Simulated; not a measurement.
# Cu2F4, r2SCAN +U: a self-consistent calculation at fixed positions

Program: an electronic-structure code (development build), plane waves with its own PAW datasets. The cell matches entry 9009094 of the Crystallography Open Database, at 1.026 times its volume per atom.

## Input

Lengths are in Å, energies in eV and positions fractional. Keys for the starting density, mixing and convergence are left out.

```yaml
crystal:
  lattice:
    - [4.62942208, 0.0, 0.0]
    - [0.0, 4.57899264, 0.0]
    - [-0.38893197, 0.0, 3.32585146]
  atoms:
    - { symbol: Cu, position: [0.0, 0.0, 0.0], spin: 1.0 }
    - { symbol: Cu, position: [0.5, 0.5, 0.5], spin: -1.0 }
    - { symbol: F, position: [0.3, 0.3, 0.044], spin: 0.0 }
    - { symbol: F, position: [0.2, 0.8, 0.456], spin: 0.0 }
    - { symbol: F, position: [0.7, 0.7, 0.956], spin: 0.0 }
    - { symbol: F, position: [0.8, 0.2, 0.544], spin: 0.0 }
kpoints:
  mp_grid: { grid: [4, 4, 5], shift: [0.5, 0.0, 0.0] }
magnetization:
  spin_polarized: true
scf:
  occupations: { method: fermi_dirac, width: 0.0242 }
hamiltonian:
  pseudopotentials: { kind: paw }
  xc: r2scan
  hubbard:
    projectors: all-electron-ortho-atomic
    sites: [{ species: Cu, l: d, u_eff: 1.08 }]
basis:
  ecutwfc: 500
```

## Result

- Free energy: -16500.5707 eV per cell, -2750.0951 eV per atom (its zero depends on the PAW datasets)
- Energy extrapolated to zero smearing: -16500.5707 eV per cell
- Valence electrons: 66
- k-points at the start of the run: 40
- Spin: collinear
- Total spin moment of the cell: about 0.0 μB

Electrons near each atom are the smooth valence density's integral over a sphere (radii in Å: Cu 1.40, F 0.96). The spheres may overlap, only waves up to 11 Å⁻¹ are summed, and the values aren't ionic charges. The spin moments are the program's own, from other spheres that don't overlap.

| Atom | Electrons | Spin moment, μB |
|---|---|---|
| Cu 1 | 18.72 | 0.77 |
| Cu 2 | 18.72 | -0.77 |
| F 3 | 6.74 | 0.00 |
| F 4 | 6.74 | 0.00 |
| F 5 | 6.74 | 0.00 |
| F 6 | 6.74 | 0.00 |

Long-wave Fourier components of the smooth valence density, as its integral over the cell times exp(-iG·r), in electrons:

| h k l | d, Å | Re | Im |
|---|---|---|---|
| 1 1 0 | 3.245 | 31.8 | 0.00 |
| 1 -1 0 | 3.245 | 31.8 | 0.00 |
| 1 0 -1 | 2.857 | 27.3 | 0.00 |
| 0 1 1 | 2.691 | 21.2 | 0.00 |
| 0 1 -1 | 2.691 | 21.2 | 0.00 |
| 1 0 1 | 2.557 | 15.6 | 0.00 |
| 1 1 -1 | 2.424 | -18.1 | 0.00 |
| 1 -1 -1 | 2.424 | 18.1 | 0.00 |
| 2 0 0 | 2.299 | 10.3 | 0.00 |
| 0 2 0 | 2.289 | 10.3 | 0.00 |
| 1 1 1 | 2.233 | -14.1 | 0.00 |
| 1 -1 1 | 2.233 | 14.1 | 0.00 |
| 2 1 0 | 2.055 | 9.28 | 0.00 |
| 2 -1 0 | 2.055 | -9.28 | 0.00 |

This state isn't known to be the ground state.
